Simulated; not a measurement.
# NbH3, r2SCAN: a self-consistent calculation at fixed positions

Program: an electronic-structure code (development build), plane waves with its own PAW datasets. The cell is a known structure type with other elements put in, then strained and with its atoms displaced. It was generated, and needn't be a real material.

## Input

Lengths are in Å, energies in eV and positions fractional. Keys for the starting density, mixing and convergence are left out.

```yaml
crystal:
  lattice:
    - [-0.063946, 3.194882, 0.01374]
    - [3.106951, -0.063946, 0.017874]
    - [1.503209, 1.551405, -3.31151]
  atoms:
    - { symbol: Nb, position: [0.998031, 0.984959, 0.999689] }
    - { symbol: H, position: [0.513526, 0.532243, 0.993945] }
    - { symbol: H, position: [0.748954, 0.253523, 0.485802] }
    - { symbol: H, position: [0.273673, 0.757279, 0.490344] }
kpoints:
  mp_grid: { grid: [6, 6, 5], shift: [0.0, 0.0, 0.5] }
magnetization:
  spin_polarized: false
scf:
  occupations: { method: fermi_dirac }
  lower_state_search: "off"
hamiltonian:
  pseudopotentials: { kind: paw }
  xc: r2scan
basis:
  ecutwfc: 500
```

## Result

- Free energy: -4610.3037 eV per cell, -1152.5759 eV per atom (its zero depends on the PAW datasets)
- Energy extrapolated to zero smearing: -4610.2612 eV per cell
- Valence electrons: 16
- k-points at the start of the run: 92
- Spin: not polarised

Electrons near each atom are the smooth valence density's integral over a sphere (radii in Å: Nb 1.40, H 0.66). The spheres may overlap, only waves up to 11 Å⁻¹ are summed, and the values aren't ionic charges.

| Atom | Electrons |
|---|---|
| Nb 1 | 11.04 |
| H 2 | 0.64 |
| H 3 | 0.62 |
| H 4 | 0.62 |

Long-wave Fourier components of the smooth valence density, as its integral over the cell times exp(-iG·r), in electrons:

| h k l | d, Å | Re | Im |
|---|---|---|---|
| 0 0 1 | 3.327 | 6.79 | -0.08 |
| 1 0 0 | 2.889 | 5.63 | 0.16 |
| 1 0 1 | 2.869 | 5.80 | 0.13 |
| 0 1 0 | 2.826 | 5.55 | 0.76 |
| 0 1 1 | 2.801 | 5.43 | 0.72 |
| 1 -1 0 | 2.273 | 4.01 | -0.27 |
| 1 1 1 | 2.182 | 3.72 | 0.36 |
| 1 -1 1 | 1.878 | 4.39 | -0.15 |
| 1 -1 -1 | 1.875 | 4.36 | -0.32 |
| 1 1 0 | 1.837 | 4.15 | 0.10 |
| 1 0 -1 | 1.829 | 2.83 | 0.07 |
| 0 1 -1 | 1.815 | 2.74 | 0.38 |
| 1 0 2 | 1.814 | 2.67 | 0.05 |
| 1 1 2 | 1.813 | 4.05 | 0.26 |

This state isn't known to be the ground state.
